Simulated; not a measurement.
# LiTb2O6Cl, r2SCAN: a self-consistent calculation at fixed positions

Program: an electronic-structure code (development build), plane waves with its own PAW datasets. The cell is a known structure type with other elements put in, at an estimated volume. It was generated, and needn't be a real material.

## Input

Lengths are in Å, energies in eV and positions fractional. Keys for the starting density, mixing and convergence are left out.

```yaml
crystal:
  lattice:
    - [5.570229, 0.0, 0.0]
    - [-2.785115, 4.823964, 0.0]
    - [0.0, 0.0, 7.816504]
  atoms:
    - { symbol: Li, position: [0.0, 0.0, 0.0] }
    - { symbol: Tb, position: [0.3333, 0.6667, 0.0] }
    - { symbol: Tb, position: [0.6667, 0.3333, 0.0] }
    - { symbol: O, position: [0.0, 0.63615, 0.1334] }
    - { symbol: O, position: [0.36385, 0.36385, 0.1334] }
    - { symbol: O, position: [0.63615, 0.0, 0.1334] }
    - { symbol: O, position: [0.36385, 0.0, 0.8666] }
    - { symbol: O, position: [0.63615, 0.63615, 0.8666] }
    - { symbol: O, position: [0.0, 0.36385, 0.8666] }
    - { symbol: Cl, position: [0.0, 0.0, 0.5] }
kpoints:
  mp_grid: { grid: [4, 4, 3], shift: [0.0, 0.0, 0.0] }
magnetization:
  spin_polarized: false
scf:
  occupations: { method: fermi_dirac }
  lower_state_search: standard
hamiltonian:
  pseudopotentials: { kind: paw }
  xc: r2scan
basis:
  ecutwfc: 500
```

## Result

- Free energy: -24600.0935 eV per cell, -2460.0094 eV per atom (its zero depends on the PAW datasets)
- Energy extrapolated to zero smearing: -24599.8531 eV per cell
- Valence electrons: 84
- k-points at the start of the run: 17
- Spin: not polarised

Electrons near each atom are the smooth valence density's integral over a sphere (radii in Å: Li 1.40, Tb 1.40, O 0.95, Cl 1.28). The spheres may overlap, only waves up to 11 Å⁻¹ are summed, and the values aren't ionic charges.

| Atom | Electrons |
|---|---|
| Li 1 | 2.75 |
| Tb 2 | 17.69 |
| Tb 3 | 17.69 |
| O 4 | 5.60 |
| O 5 | 5.60 |
| O 6 | 5.60 |
| O 7 | 5.60 |
| O 8 | 5.60 |
| O 9 | 5.60 |
| Cl 10 | 5.83 |

Long-wave Fourier components of the smooth valence density, as its integral over the cell times exp(-iG·r), in electrons:

| h k l | d, Å | Re | Im |
|---|---|---|---|
| 0 0 1 | 7.816 | 53.8 | 0.00 |
| 1 0 0 | 4.824 | -10.8 | 0.00 |
| 0 1 0 | 4.824 | -10.8 | 0.00 |
| 1 -1 0 | 4.824 | -10.8 | 0.00 |
| 1 0 1 | 4.105 | -18.8 | 0.00 |
| 1 0 -1 | 4.105 | -18.8 | 0.00 |
| 0 1 1 | 4.105 | -18.8 | 0.00 |
| 0 1 -1 | 4.105 | -18.8 | 0.00 |
| 1 -1 1 | 4.105 | -18.8 | 0.00 |
| 1 -1 -1 | 4.105 | -18.8 | 0.00 |
| 0 0 2 | 3.908 | 30.8 | 0.00 |
| 1 0 2 | 3.037 | -6.08 | 0.00 |
| 1 0 -2 | 3.037 | -6.08 | 0.00 |
| 0 1 2 | 3.037 | -6.08 | 0.00 |

This state isn't known to be the ground state.
